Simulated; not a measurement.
# TiIr, PBE with spin-orbit coupling: a self-consistent calculation at fixed positions

Program: an electronic-structure code (development build), plane waves with its own PAW datasets. The cell is a known structure type with other elements put in, at an estimated volume. It was generated, and needn't be a real material.

## Input

Lengths are in Å, energies in eV and positions fractional. Keys for the starting density, mixing and convergence are left out.

```yaml
crystal:
  lattice:
    - [3.05052749, 0.0, 0.0]
    - [0.0, 3.05052749, 0.0]
    - [0.0, 0.0, 3.05052749]
  atoms:
    - { symbol: Ti, position: [0.5, 0.5, 0.5], spin: 1, spin_axis: [0.0, 0.0, 1.0] }
    - { symbol: Ir, position: [0.0, 0.0, 0.0], spin: 1, spin_axis: [0.0, 0.0, 1.0] }
kpoints:
  mp_grid: { grid: [6, 6, 6], shift: [0.0, 0.0, 0.0] }
magnetization:
  noncollinear: true
  spin_orbit: true
scf:
  occupations: { method: fermi_dirac }
hamiltonian:
  pseudopotentials: { kind: paw_fr }
  xc: pbe
basis:
  ecutwfc: 420
```

## Result

- Free energy: -14468.3633 eV per cell, -7234.1816 eV per atom (its zero depends on the PAW datasets)
- Energy extrapolated to zero smearing: -14468.3194 eV per cell
- Valence electrons: 29
- k-points at the start of the run: 40
- Spin: spinor wavefunctions, with every site's spin moment under 0.01 μB

Electrons near each atom are the smooth valence density's integral over a sphere (radii in Å: Ti 1.40, Ir 1.40). The spheres may overlap, only waves up to 11 Å⁻¹ are summed, and the values aren't ionic charges.

| Atom | Electrons |
|---|---|
| Ti 1 | 11.39 |
| Ir 2 | 16.20 |

Long-wave Fourier components of the smooth valence density, as its integral over the cell times exp(-iG·r), in electrons:

| h k l | d, Å | Re | Im |
|---|---|---|---|
| 0 0 1 | 3.050 | 2.71 | 0.00 |
| 0 1 0 | 3.050 | 2.71 | 0.00 |
| 1 0 0 | 3.050 | 2.71 | 0.00 |
| 0 1 1 | 2.157 | 11.7 | 0.00 |
| 0 1 -1 | 2.157 | 11.7 | 0.00 |
| 1 0 1 | 2.157 | 11.7 | 0.00 |
| 1 0 -1 | 2.157 | 11.7 | 0.00 |
| 1 1 0 | 2.157 | 11.7 | 0.00 |
| 1 -1 0 | 2.157 | 11.7 | 0.00 |
| 1 1 1 | 1.761 | 0.33 | 0.00 |
| 1 1 -1 | 1.761 | 0.33 | 0.00 |
| 1 -1 1 | 1.761 | 0.33 | 0.00 |
| 1 -1 -1 | 1.761 | 0.33 | 0.00 |
| 0 0 2 | 1.525 | 6.09 | 0.00 |

This state isn't known to be the ground state.
